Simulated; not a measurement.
# Ag4Pr2, PBE: a self-consistent calculation at fixed positions

Program: an electronic-structure code (development build), plane waves with its own PAW datasets. The cell is a known structure type with other elements put in, at an estimated volume. It was generated, and needn't be a real material.

## Input

Lengths are in Å, energies in eV and positions fractional. Keys for the starting density, mixing and convergence are left out.

```yaml
crystal:
  lattice:
    - [0.0, 4.83869446, 0.0]
    - [3.75308954, -2.41934672, 4.20800985]
    - [3.75308954, 2.41934672, -4.20800985]
  atoms:
    - { symbol: Ag, position: [0.33, 0.28, 0.12] }
    - { symbol: Ag, position: [0.33, 0.88, 0.72] }
    - { symbol: Ag, position: [0.67, 0.12, 0.28] }
    - { symbol: Ag, position: [0.67, 0.72, 0.88] }
    - { symbol: Pr, position: [0.895, 0.645, 0.355] }
    - { symbol: Pr, position: [0.105, 0.355, 0.645] }
kpoints:
  mp_grid: { grid: [4, 3, 3], shift: [0.5, 0.0, 0.0] }
magnetization:
  spin_polarized: true
scf:
  occupations: { method: fermi_dirac }
hamiltonian:
  pseudopotentials: { kind: paw }
  xc: pbe
basis:
  ecutwfc: 420
```

## Result

- Free energy: -44231.8338 eV per cell, -7371.9723 eV per atom (its zero depends on the PAW datasets)
- Energy extrapolated to zero smearing: -44231.6229 eV per cell
- Valence electrons: 102
- k-points at the start of the run: 12
- Spin: collinear
- Total spin moment of the cell: about 5.3 μB

Electrons near each atom are the smooth valence density's integral over a sphere (radii in Å: Ag 1.40, Pr 1.40). The spheres may overlap, only waves up to 11 Å⁻¹ are summed, and the values aren't ionic charges. The spin moments are the program's own, from other spheres that don't overlap.

| Atom | Electrons | Spin moment, μB |
|---|---|---|
| Ag 1 | 18.08 | 0.01 |
| Ag 2 | 18.08 | 0.01 |
| Ag 3 | 18.08 | 0.01 |
| Ag 4 | 18.08 | 0.01 |
| Pr 5 | 10.44 | 2.32 |
| Pr 6 | 10.44 | 2.32 |

Long-wave Fourier components of the smooth valence density, as its integral over the cell times exp(-iG·r), in electrons:

| h k l | d, Å | Re | Im |
|---|---|---|---|
| 0 0 1 | 5.602 | 6.02 | 0.00 |
| 0 1 0 | 5.602 | 6.02 | 0.00 |
| 0 1 -1 | 4.208 | 28.9 | 0.00 |
| 1 0 0 | 4.195 | -16.7 | 0.00 |
| 1 -1 1 | 4.195 | 16.7 | 0.00 |
| 0 1 1 | 3.753 | -32.3 | 0.00 |
| 1 -1 2 | 2.924 | 23.3 | 0.00 |
| 1 0 -1 | 2.924 | -23.3 | 0.00 |
| 1 1 0 | 2.924 | -23.3 | 0.00 |
| 1 -2 1 | 2.924 | 23.3 | 0.00 |
| 0 0 2 | 2.801 | -23.3 | 0.00 |
| 0 2 0 | 2.801 | -23.3 | 0.00 |
| 1 0 2 | 2.797 | -26.7 | 0.00 |
| 1 1 1 | 2.797 | 26.7 | 0.00 |

This state isn't known to be the ground state. An open f shell has many self-consistent states, and a run often ends in a higher one.
